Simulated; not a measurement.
# Os2Sb4, PBEsol: a self-consistent calculation at fixed positions

Program: an electronic-structure code (development build), plane waves with its own PAW datasets. The cell is a crystal's, with a point defect. It was generated, and needn't be a real material.

## Input

Lengths are in Å, energies in eV and positions fractional. Keys for the starting density, mixing and convergence are left out.

```yaml
crystal:
  lattice:
    - [5.826869, 0.007393, -0.010027]
    - [0.00832, 6.540442, 0.017106]
    - [-0.005421, 0.008218, 3.151199]
  atoms:
    - { symbol: Os, position: [0.186272, 0.351806, 0.002697] }
    - { symbol: Sb, position: [0.813493, 0.645529, 0.993432] }
    - { symbol: Sb, position: [0.677507, 0.152711, 0.509463] }
    - { symbol: Sb, position: [0.328262, 0.867187, 0.509034] }
    - { symbol: Os, position: [0.992704, 0.003184, 0.030304] }
    - { symbol: Sb, position: [0.502539, 0.495822, 0.493773] }
kpoints:
  mp_grid: { grid: [3, 3, 6], shift: [0.0, 0.5, 0.0] }
magnetization:
  spin_polarized: false
scf:
  occupations: { method: cold, width: 0.033 }
  lower_state_search: "off"
hamiltonian:
  pseudopotentials: { kind: paw }
  xc: pbesol
basis:
  ecutwfc: 420
```

## Result

- Free energy: -48127.5016 eV per cell, -8021.2503 eV per atom (its zero depends on the PAW datasets)
- Energy extrapolated to zero smearing: -48127.5015 eV per cell
- Valence electrons: 92
- k-points at the start of the run: 28
- Spin: not polarised

Electrons near each atom are the smooth valence density's integral over a sphere (radii in Å: Os 1.40, Sb 1.40). The spheres may overlap, only waves up to 11 Å⁻¹ are summed, and the values aren't ionic charges.

| Atom | Electrons |
|---|---|
| Os 1 | 14.78 |
| Sb 2 | 13.44 |
| Sb 3 | 13.48 |
| Sb 4 | 13.35 |
| Os 5 | 15.11 |
| Sb 6 | 13.82 |

Long-wave Fourier components of the smooth valence density, as its integral over the cell times exp(-iG·r), in electrons:

| h k l | d, Å | Re | Im |
|---|---|---|---|
| 0 1 0 | 6.540 | 0.89 | -2.58 |
| 1 0 0 | 5.827 | -0.34 | 0.15 |
| 1 1 0 | 4.356 | 9.93 | -0.27 |
| 1 -1 0 | 4.345 | 12.9 | -0.06 |
| 0 2 0 | 3.270 | 9.97 | 0.97 |
| 0 0 1 | 3.151 | 0.51 | -0.91 |
| 2 0 0 | 2.913 | -4.81 | 0.77 |
| 1 2 0 | 2.855 | 29.8 | -2.26 |
| 1 -2 0 | 2.849 | -29.7 | 0.21 |
| 0 1 1 | 2.845 | -4.28 | -0.23 |
| 0 1 -1 | 2.833 | -3.51 | 1.40 |
| 1 0 -1 | 2.776 | 30.9 | 1.74 |
| 1 0 1 | 2.768 | 30.0 | -1.53 |
| 2 1 0 | 2.664 | -18.3 | 2.14 |

This state isn't known to be the ground state.
